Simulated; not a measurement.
# Cl2Ba2H2, PBE: a self-consistent calculation at fixed positions

Program: an electronic-structure code (development build), plane waves with its own PAW datasets. The cell is a known structure type with other elements put in, then strained and with its atoms displaced. It was generated, and needn't be a real material.

## Input

Lengths are in Å, energies in eV and positions fractional. Keys for the starting density, mixing and convergence are left out.

```yaml
crystal:
  lattice:
    - [4.491069, 0.01083, 0.054195]
    - [0.01083, 4.462497, 0.016397]
    - [0.088372, 0.026737, 7.294821]
  atoms:
    - { symbol: Cl, position: [0.23364, 0.274189, 0.653942] }
    - { symbol: Cl, position: [0.744757, 0.792955, 0.336247] }
    - { symbol: Ba, position: [0.237699, 0.221324, 0.195321] }
    - { symbol: Ba, position: [0.751174, 0.723256, 0.837764] }
    - { symbol: H, position: [0.711505, 0.234872, 0.984558] }
    - { symbol: H, position: [0.251877, 0.789935, 0.984259] }
kpoints:
  mp_grid: { grid: [4, 4, 3], shift: [0.5, 0.0, 0.5] }
magnetization:
  spin_polarized: false
scf:
  occupations: { method: fermi_dirac }
  lower_state_search: "off"
hamiltonian:
  pseudopotentials: { kind: paw }
  xc: pbe
basis:
  ecutwfc: 420
```

## Result

- Free energy: -14098.9670 eV per cell, -2349.8278 eV per atom (its zero depends on the PAW datasets)
- Energy extrapolated to zero smearing: -14098.9670 eV per cell
- Valence electrons: 36
- k-points at the start of the run: 24
- Spin: not polarised

Electrons near each atom are the smooth valence density's integral over a sphere (radii in Å: Cl 1.28, Ba 1.40, H 0.66). The spheres may overlap, only waves up to 11 Å⁻¹ are summed, and the values aren't ionic charges.

| Atom | Electrons |
|---|---|
| Cl 1 | 6.20 |
| Cl 2 | 6.21 |
| Ba 3 | 7.34 |
| Ba 4 | 7.36 |
| H 5 | 0.67 |
| H 6 | 0.67 |

Long-wave Fourier components of the smooth valence density, as its integral over the cell times exp(-iG·r), in electrons:

| h k l | d, Å | Re | Im |
|---|---|---|---|
| 0 0 1 | 7.293 | 2.09 | -0.67 |
| 1 0 0 | 4.490 | 0.62 | 0.00 |
| 0 1 0 | 4.462 | 1.03 | -0.16 |
| 1 0 1 | 3.865 | -1.29 | 1.35 |
| 0 1 1 | 3.819 | -1.04 | -1.96 |
| 0 1 -1 | 3.794 | 0.96 | 4.36 |
| 1 0 -1 | 3.783 | 0.62 | 0.96 |
| 0 0 2 | 3.647 | -7.50 | 1.31 |
| 1 1 0 | 3.173 | -13.3 | -0.39 |
| 1 -1 0 | 3.158 | 13.0 | 0.75 |
| 1 1 1 | 2.933 | 2.68 | -0.59 |
| 1 -1 1 | 2.910 | -1.98 | -2.28 |
| 1 1 -1 | 2.886 | 2.21 | -1.38 |
| 1 -1 -1 | 2.885 | -2.73 | -1.17 |

This state isn't known to be the ground state.
